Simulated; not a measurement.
# NiS4Cu2Ge, r2SCAN: a self-consistent calculation at fixed positions

Program: an electronic-structure code (development build), plane waves with its own PAW datasets. The cell is a known structure type with other elements put in, then strained and with its atoms displaced. It was generated, and needn't be a real material.

## Input

Lengths are in Å, energies in eV and positions fractional. Keys for the starting density, mixing and convergence are left out.

```yaml
crystal:
  lattice:
    - [-0.000603, 5.434052, 0.048599]
    - [5.483313, -0.000603, -0.08115]
    - [2.821581, 2.668678, -5.267455]
  atoms:
    - { symbol: Ni, position: [0.993888, 0.001262, 0.000935], spin: 2.0 }
    - { symbol: S, position: [0.394831, 0.397885, 0.722918] }
    - { symbol: S, position: [0.602425, 0.117247, 0.257467] }
    - { symbol: S, position: [0.874685, 0.871693, 0.735745] }
    - { symbol: S, position: [0.113473, 0.619875, 0.25801] }
    - { symbol: Cu, position: [0.746375, 0.243459, 0.502184], spin: 1.0 }
    - { symbol: Cu, position: [0.248193, 0.747234, 0.504851], spin: 1.0 }
    - { symbol: Ge, position: [0.506663, 0.500966, 0.987577] }
kpoints:
  mp_grid: { grid: [4, 4, 4], shift: [0.0, 0.0, 0.5] }
magnetization:
  spin_polarized: true
scf:
  occupations: { method: fermi_dirac }
hamiltonian:
  pseudopotentials: { kind: paw }
  xc: r2scan
basis:
  ecutwfc: 500
```

## Result

- Free energy: -27036.7966 eV per cell, -3379.5996 eV per atom (its zero depends on the PAW datasets)
- Energy extrapolated to zero smearing: -27036.7591 eV per cell
- Valence electrons: 94
- k-points at the start of the run: 32
- Spin: collinear
- Total spin moment of the cell: about 1.9 μB

Electrons near each atom are the smooth valence density's integral over a sphere (radii in Å: Ni 1.38, S 1.32, Cu 1.40, Ge 1.40). The spheres may overlap, only waves up to 11 Å⁻¹ are summed, and the values aren't ionic charges. The spin moments are the program's own, from other spheres that don't overlap.

| Atom | Electrons | Spin moment, μB |
|---|---|---|
| Ni 1 | 17.28 | 1.33 |
| S 2 | 5.45 | 0.06 |
| S 3 | 5.44 | 0.03 |
| S 4 | 5.44 | 0.06 |
| S 5 | 5.37 | 0.07 |
| Cu 6 | 18.76 | 0.08 |
| Cu 7 | 18.87 | 0.08 |
| Ge 8 | 13.03 | 0.00 |

Long-wave Fourier components of the smooth valence density, as its integral over the cell times exp(-iG·r), in electrons:

| h k l | d, Å | Re | Im |
|---|---|---|---|
| 0 0 1 | 5.249 | -7.96 | 1.51 |
| 0 1 1 | 4.920 | 3.34 | -1.38 |
| 1 0 0 | 4.861 | 3.42 | 1.25 |
| 0 1 0 | 4.800 | 4.15 | 0.56 |
| 1 0 1 | 4.790 | 4.29 | 0.13 |
| 1 1 1 | 3.859 | -6.38 | 0.60 |
| 1 -1 0 | 3.858 | -6.43 | 0.17 |
| 1 -1 -1 | 3.161 | 53.3 | -11.4 |
| 1 1 2 | 3.122 | 54.1 | -9.72 |
| 1 1 0 | 3.097 | 52.8 | 12.2 |
| 1 -1 1 | 3.060 | 51.8 | 10.7 |
| 0 1 2 | 2.990 | 4.90 | -1.72 |
| 1 0 -1 | 2.966 | 4.53 | 1.90 |
| 1 0 2 | 2.918 | 3.50 | -0.51 |

This state isn't known to be the ground state.
